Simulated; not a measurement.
# BaIrDy2Br5, PBE: a self-consistent calculation at fixed positions

Program: an electronic-structure code (development build), plane waves with its own PAW datasets. The cell is a known structure type with other elements put in, then strained and with its atoms displaced. It was generated, and needn't be a real material.

## Input

Lengths are in Å, energies in eV and positions fractional. Keys for the starting density, mixing and convergence are left out.

```yaml
crystal:
  lattice:
    - [-0.00383, 7.235058, -0.002798]
    - [4.721117, -0.002502, 0.002925]
    - [2.354243, 3.619027, -7.126145]
  atoms:
    - { symbol: Ba, position: [0.992577, 0.97941, 0.021966] }
    - { symbol: Ir, position: [0.534102, 0.52078, 0.994382] }
    - { symbol: Dy, position: [0.704191, 0.224806, 0.57393] }
    - { symbol: Dy, position: [0.318575, 0.776684, 0.376643] }
    - { symbol: Br, position: [0.156512, 0.374718, 0.284657] }
    - { symbol: Br, position: [0.612062, 0.351457, 0.301597] }
    - { symbol: Br, position: [0.90779, 0.663832, 0.684317] }
    - { symbol: Br, position: [0.411325, 0.646692, 0.704953] }
    - { symbol: Br, position: [0.4965, 0.968804, 0.01026] }
kpoints:
  mp_grid: { grid: [3, 4, 3], shift: [0.0, 0.5, 0.0] }
magnetization:
  spin_polarized: false
scf:
  occupations: { method: fermi_dirac }
  lower_state_search: "off"
hamiltonian:
  pseudopotentials: { kind: paw }
  xc: pbe
basis:
  ecutwfc: 420
```

## Result

- Free energy: -53011.4655 eV per cell, -5890.1628 eV per atom (its zero depends on the PAW datasets)
- Energy extrapolated to zero smearing: -53010.6595 eV per cell
- Valence electrons: 102
- k-points at the start of the run: 18
- Spin: not polarised

Electrons near each atom are the smooth valence density's integral over a sphere (radii in Å: Ba 1.40, Ir 1.40, Dy 1.40, Br 1.40). The spheres may overlap, only waves up to 11 Å⁻¹ are summed, and the values aren't ionic charges.

| Atom | Electrons |
|---|---|
| Ba 1 | 7.32 |
| Ir 2 | 16.26 |
| Dy 3 | 18.01 |
| Dy 4 | 18.08 |
| Br 5 | 6.24 |
| Br 6 | 6.28 |
| Br 7 | 6.16 |
| Br 8 | 6.15 |
| Br 9 | 6.73 |

Long-wave Fourier components of the smooth valence density, as its integral over the cell times exp(-iG·r), in electrons:

| h k l | d, Å | Re | Im |
|---|---|---|---|
| 0 0 1 | 7.126 | -7.15 | -5.77 |
| 1 0 1 | 6.453 | -23.2 | 1.69 |
| 1 0 0 | 6.449 | -26.7 | 3.37 |
| 0 1 0 | 4.483 | -9.31 | 4.16 |
| 0 1 1 | 4.480 | 0.11 | 4.08 |
| 1 0 2 | 3.973 | 12.2 | 6.33 |
| 1 0 -1 | 3.970 | 13.8 | -2.91 |
| 1 -1 0 | 3.956 | -14.9 | 1.14 |
| 1 1 1 | 3.952 | -15.5 | -7.01 |
| 2 0 1 | 3.618 | 33.1 | -0.89 |
| 0 0 2 | 3.563 | 16.4 | 1.03 |
| 1 -1 1 | 3.461 | 37.1 | 2.43 |
| 1 1 0 | 3.457 | 35.7 | -3.94 |
| 1 -1 -1 | 3.457 | 30.6 | -4.13 |

This state isn't known to be the ground state.
